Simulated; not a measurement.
# CoFe2Rh, PBE: a self-consistent calculation at fixed positions

Program: an electronic-structure code (development build), plane waves with its own PAW datasets. The cell is a known structure type with other elements put in, at an estimated volume, with no exact symmetry. It was generated, and needn't be a real material.

## Input

Lengths are in Å, energies in eV and positions fractional. Keys for the starting density, mixing and convergence are left out.

```yaml
crystal:
  lattice:
    - [3.72226548, -0.08090475, -0.03909011]
    - [-0.03920833, 3.7362056, -0.04041175]
    - [0.1614792, -0.03753395, 3.69895581]
  atoms:
    - { symbol: Co, position: [0.018927306, 0.013281193, 0.015084455], spin: 2.37, spin_axis: [0.39886, -0.82293, -0.4046] }
    - { symbol: Fe, position: [0.997997134, 0.487214994, 0.493277167], spin: 3.16, spin_axis: [-0.76916, -0.45616, 0.44756] }
    - { symbol: Rh, position: [0.487657331, 0.006165682, 0.500699448] }
    - { symbol: Fe, position: [0.497706274, 0.493184812, 0.988647749], spin: 3.16, spin_axis: [0.78134, -0.27752, 0.55902] }
kpoints:
  mp_grid: { grid: [5, 5, 5], shift: [0.5, 0.0, 0.5] }
magnetization:
  noncollinear: true
  spin_orbit: false
scf:
  occupations: { method: gaussian, width: 0.0575 }
hamiltonian:
  pseudopotentials: { kind: paw }
  xc: pbe
basis:
  ecutwfc: 420
```

## Result

The moments were held by a constraint that the input above leaves out: spin_locking {"lock_directions": true}.

- Free energy: -20489.4572 eV per cell, -5122.3643 eV per atom (its zero depends on the PAW datasets)
- Energy extrapolated to zero smearing: -20489.4505 eV per cell
- Valence electrons: 66
- k-points at the start of the run: 125
- Spin: spinor wavefunctions
- Total spin moment of the cell: about (0.5, -3.0, 2.4) μB

Electrons near each atom are the smooth valence density's integral over a sphere (radii in Å: Co 1.39, Fe 1.40, Rh 1.40). The spheres may overlap, only waves up to 11 Å⁻¹ are summed, and the values aren't ionic charges. The spin moments are the program's own, under a smooth weight round each atom that overlaps its neighbours', so an atom can show some of a neighbour's spin and they needn't add up to the total.

| Atom | Electrons | Spin moment (x, y, z), μB |
|---|---|---|
| Co 1 | 16.81 | 0.40, -0.82, -0.39 |
| Fe 2 | 15.70 | -1.93, -1.15, 1.13 |
| Rh 3 | 16.43 | 0.04, -0.22, 0.14 |
| Fe 4 | 15.70 | 1.98, -0.71, 1.43 |

Long-wave Fourier components of the smooth valence density, as its integral over the cell times exp(-iG·r), in electrons:

| h k l | d, Å | Re | Im |
|---|---|---|---|
| 0 1 0 | 3.734 | 0.97 | -3.22 |
| 1 0 0 | 3.719 | 1.34 | -2.64 |
| 0 0 1 | 3.700 | 1.33 | -0.89 |
| 1 -1 0 | 2.678 | 2.27 | -1.12 |
| 1 0 1 | 2.667 | -0.03 | -3.30 |
| 0 1 -1 | 2.655 | 2.21 | 1.16 |
| 0 1 1 | 2.602 | 2.07 | -1.57 |
| 1 1 0 | 2.595 | 2.06 | -3.07 |
| 1 0 -1 | 2.581 | 0.13 | 1.38 |
| 1 -1 1 | 2.209 | 36.1 | -0.33 |
| 1 1 1 | 2.133 | 34.4 | -0.36 |
| 1 -1 -1 | 2.131 | 34.8 | -0.38 |
| 1 1 -1 | 2.116 | 34.7 | -0.44 |
| 0 2 0 | 1.867 | 30.1 | -0.04 |
